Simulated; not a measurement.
# Rh2Pt4, PBE with spin-orbit coupling: a self-consistent calculation at fixed positions

Program: an electronic-structure code (development build), plane waves with its own PAW datasets. The cell is a known structure type with other elements put in, at an estimated volume. It was generated, and needn't be a real material.

## Input

Lengths are in Å, energies in eV and positions fractional. Keys for the starting density, mixing and convergence are left out.

```yaml
crystal:
  lattice:
    - [0.0, 3.85071262, 3.85071262]
    - [3.85071262, 0.0, 3.85071262]
    - [3.85071262, 3.85071262, 0.0]
  atoms:
    - { symbol: Rh, position: [0.0, 0.0, 0.0], spin: 1, spin_axis: [0.11282, -0.21916, 0.96914] }
    - { symbol: Rh, position: [0.25, 0.25, 0.25], spin: 1, spin_axis: [0.11282, -0.21916, 0.96914] }
    - { symbol: Pt, position: [0.625, 0.625, 0.625] }
    - { symbol: Pt, position: [0.125, 0.625, 0.625] }
    - { symbol: Pt, position: [0.625, 0.625, 0.125] }
    - { symbol: Pt, position: [0.625, 0.125, 0.625] }
kpoints:
  mp_grid: { grid: [4, 4, 4], shift: [0.0, 0.0, 0.0] }
magnetization:
  noncollinear: true
  spin_orbit: true
scf:
  occupations: { method: methfessel_paxton, width: 0.0134 }
hamiltonian:
  pseudopotentials: { kind: paw_fr }
  xc: pbe
basis:
  ecutwfc: 420
```

## Result

- Free energy: -63036.5336 eV per cell, -10506.0889 eV per atom (its zero depends on the PAW datasets)
- Energy extrapolated to zero smearing: -63036.5336 eV per cell
- Valence electrons: 106
- k-points at the start of the run: 36
- Spin: spinor wavefunctions
- Total spin moment of the cell: about (0.0, 0.0, 3.6) μB

Electrons near each atom are the smooth valence density's integral over a sphere (radii in Å: Rh 1.40, Pt 1.40). The spheres may overlap, only waves up to 11 Å⁻¹ are summed, and the values aren't ionic charges. The spin moments are the program's own, under a smooth weight round each atom that overlaps its neighbours', so an atom can show some of a neighbour's spin and they needn't add up to the total.

| Atom | Electrons | Spin moment (x, y, z), μB |
|---|---|---|
| Rh 1 | 15.62 | 0.00, -0.01, 1.14 |
| Rh 2 | 15.62 | 0.00, -0.01, 1.14 |
| Pt 3 | 16.85 | 0.00, 0.00, 0.23 |
| Pt 4 | 16.85 | 0.00, 0.00, 0.23 |
| Pt 5 | 16.85 | 0.00, 0.00, 0.23 |
| Pt 6 | 16.85 | 0.00, 0.00, 0.23 |

Long-wave Fourier components of the smooth valence density, as its integral over the cell times exp(-iG·r), in electrons:

| h k l | d, Å | Re | Im |
|---|---|---|---|
| 0 1 0 | 4.446 | -6.35 | 6.35 |
| 1 0 0 | 4.446 | -6.35 | 6.35 |
| 0 0 1 | 4.446 | -6.35 | 6.35 |
| 1 1 1 | 4.446 | -6.35 | -6.35 |
| 1 -1 0 | 2.723 | 19.4 | 0.00 |
| 0 1 -1 | 2.723 | 19.4 | 0.00 |
| 1 0 -1 | 2.723 | 19.4 | 0.00 |
| 1 2 1 | 2.723 | 19.4 | 0.00 |
| 2 1 1 | 2.723 | 19.4 | 0.00 |
| 1 1 2 | 2.723 | 19.4 | 0.00 |
| 0 2 1 | 2.322 | 19.6 | 19.6 |
| 1 -1 1 | 2.322 | 19.6 | -19.6 |
| 1 -1 -1 | 2.322 | 19.6 | 19.6 |
| 2 0 1 | 2.322 | 19.6 | 19.6 |

This state isn't known to be the ground state.
